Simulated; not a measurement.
# Br2O2Yb2, PBE with spin-orbit coupling: a self-consistent calculation at fixed positions

Program: an electronic-structure code (development build), plane waves with its own PAW datasets. The cell is a known structure type with other elements put in, at an estimated volume. It was generated, and needn't be a real material.

## Input

Lengths are in Å, energies in eV and positions fractional. Keys for the starting density, mixing and convergence are left out.

```yaml
crystal:
  lattice:
    - [3.599829, 0.0, 0.0]
    - [0.0, 4.00924, 0.0]
    - [0.0, 0.0, 8.820875]
  atoms:
    - { symbol: Br, position: [0.25, 0.25, 0.16758] }
    - { symbol: Br, position: [0.75, 0.75, 0.83242] }
    - { symbol: O, position: [0.75, 0.75, 0.4679] }
    - { symbol: O, position: [0.25, 0.25, 0.5321] }
    - { symbol: Yb, position: [0.75, 0.25, 0.39341], spin: 1, spin_axis: [0.0, 0.0, 1.0] }
    - { symbol: Yb, position: [0.25, 0.75, 0.60659], spin: 1, spin_axis: [0.0, 0.0, 1.0] }
kpoints:
  mp_grid: { grid: [5, 5, 2], shift: [0.5, 0.0, 0.5] }
magnetization:
  noncollinear: true
  spin_orbit: true
scf:
  occupations: { method: fermi_dirac, width: 0.0503 }
hamiltonian:
  pseudopotentials: { kind: paw_fr }
  xc: pbe
basis:
  ecutwfc: 420
```

## Result

- Free energy: -34333.1014 eV per cell, -5722.1836 eV per atom (its zero depends on the PAW datasets)
- Energy extrapolated to zero smearing: -34333.0786 eV per cell
- Valence electrons: 74
- k-points at the start of the run: 9
- Spin: spinor wavefunctions
- Total spin moment of the cell: about (0.0, 0.0, 0.6) μB

Electrons near each atom are the smooth valence density's integral over a sphere (radii in Å: Br 1.40, O 0.95, Yb 1.40). The spheres may overlap, only waves up to 11 Å⁻¹ are summed, and the values aren't ionic charges. The spin moments are the program's own, under a smooth weight round each atom that overlaps its neighbours', so an atom can show some of a neighbour's spin and they needn't add up to the total.

| Atom | Electrons | Spin moment (x, y, z), μB |
|---|---|---|
| Br 1 | 6.17 | 0.00, 0.00, 0.02 |
| Br 2 | 6.17 | 0.00, 0.00, 0.02 |
| O 3 | 5.83 | 0.00, 0.00, 0.05 |
| O 4 | 5.83 | 0.00, 0.00, 0.05 |
| Yb 5 | 22.40 | 0.00, 0.00, 0.25 |
| Yb 6 | 22.40 | 0.00, 0.00, 0.25 |

Long-wave Fourier components of the smooth valence density, as the integral over the cell of the density times exp(-iG·r), in electrons:

| h k l | d, Å | Re | Im |
|---|---|---|---|
| 0 0 1 | 8.821 | -40.5 | 0.00 |
| 0 0 2 | 4.410 | 14.0 | 0.00 |
| 0 1 1 | 3.650 | -27.2 | 0.00 |
| 0 1 -1 | 3.650 | 27.2 | 0.00 |
| 1 0 1 | 3.333 | 17.3 | 0.00 |
| 1 0 -1 | 3.333 | -17.3 | 0.00 |
| 0 1 2 | 2.967 | 23.3 | 0.00 |
| 0 1 -2 | 2.967 | -23.3 | 0.00 |
| 0 0 3 | 2.940 | 0.70 | 0.00 |
| 1 0 2 | 2.789 | -38.0 | 0.00 |
| 1 0 -2 | 2.789 | 38.0 | 0.00 |
| 1 1 0 | 2.679 | 17.4 | 0.00 |
| 1 -1 0 | 2.679 | -17.4 | 0.00 |
| 1 1 1 | 2.563 | -17.0 | 0.00 |

This state isn't known to be the ground state.
